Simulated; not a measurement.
# Sr2Rh4, r2SCAN: a self-consistent calculation at fixed positions

Program: an electronic-structure code (development build), plane waves with its own PAW datasets. The cell is a known structure type with other elements put in, then strained and with its atoms displaced. It was generated, and needn't be a real material.

## Input

Lengths are in Å, energies in eV and positions fractional. Keys for the starting density, mixing and convergence are left out.

```yaml
crystal:
  lattice:
    - [0.026596, 3.85178, 3.829186]
    - [3.866188, 0.006575, 3.849208]
    - [3.882656, 3.888269, -0.009893]
  atoms:
    - { symbol: Sr, position: [0.983215, 0.035941, 0.998394] }
    - { symbol: Sr, position: [0.253698, 0.24841, 0.224789] }
    - { symbol: Rh, position: [0.636207, 0.597127, 0.636792] }
    - { symbol: Rh, position: [0.119371, 0.673632, 0.579554] }
    - { symbol: Rh, position: [0.646921, 0.57572, 0.15458] }
    - { symbol: Rh, position: [0.651924, 0.119237, 0.562025] }
kpoints:
  mp_grid: { grid: [4, 4, 4], shift: [0.5, 0.0, 0.0] }
magnetization:
  spin_polarized: false
scf:
  occupations: { method: fermi_dirac }
  lower_state_search: "off"
hamiltonian:
  pseudopotentials: { kind: paw }
  xc: r2scan
basis:
  ecutwfc: 500
```

## Result

- Free energy: -32772.1759 eV per cell, -5462.0293 eV per atom (its zero depends on the PAW datasets)
- Energy extrapolated to zero smearing: -32772.0850 eV per cell
- Valence electrons: 88
- k-points at the start of the run: 32
- Spin: not polarised

Electrons near each atom are the smooth valence density's integral over a sphere (radii in Å: Sr 1.40, Rh 1.40). The spheres may overlap, only waves up to 11 Å⁻¹ are summed, and the values aren't ionic charges.

| Atom | Electrons |
|---|---|
| Sr 1 | 8.24 |
| Sr 2 | 8.21 |
| Rh 3 | 16.27 |
| Rh 4 | 16.32 |
| Rh 5 | 16.40 |
| Rh 6 | 16.44 |

Long-wave Fourier components of the smooth valence density, as the integral over the cell of the density times exp(-iG·r), in electrons:

| h k l | d, Å | Re | Im |
|---|---|---|---|
| 0 0 1 | 4.478 | -18.1 | 4.28 |
| 1 1 1 | 4.463 | -11.1 | -15.3 |
| 0 1 0 | 4.453 | -13.1 | 8.73 |
| 1 0 0 | 4.422 | -8.55 | 17.0 |
| 1 0 1 | 3.866 | 1.07 | -0.97 |
| 0 1 1 | 3.861 | -5.97 | -3.51 |
| 1 1 0 | 3.844 | 8.59 | -0.96 |
| 1 1 2 | 2.747 | 5.58 | 12.2 |
| 0 1 -1 | 2.737 | 7.73 | -5.87 |
| 1 2 1 | 2.728 | 7.54 | -5.58 |
| 1 0 -1 | 2.720 | 6.69 | -3.62 |
| 1 -1 0 | 2.717 | 7.25 | -6.73 |
| 2 1 1 | 2.716 | 7.81 | -0.22 |
| 1 0 2 | 2.342 | 17.2 | 10.3 |

This state isn't known to be the ground state.
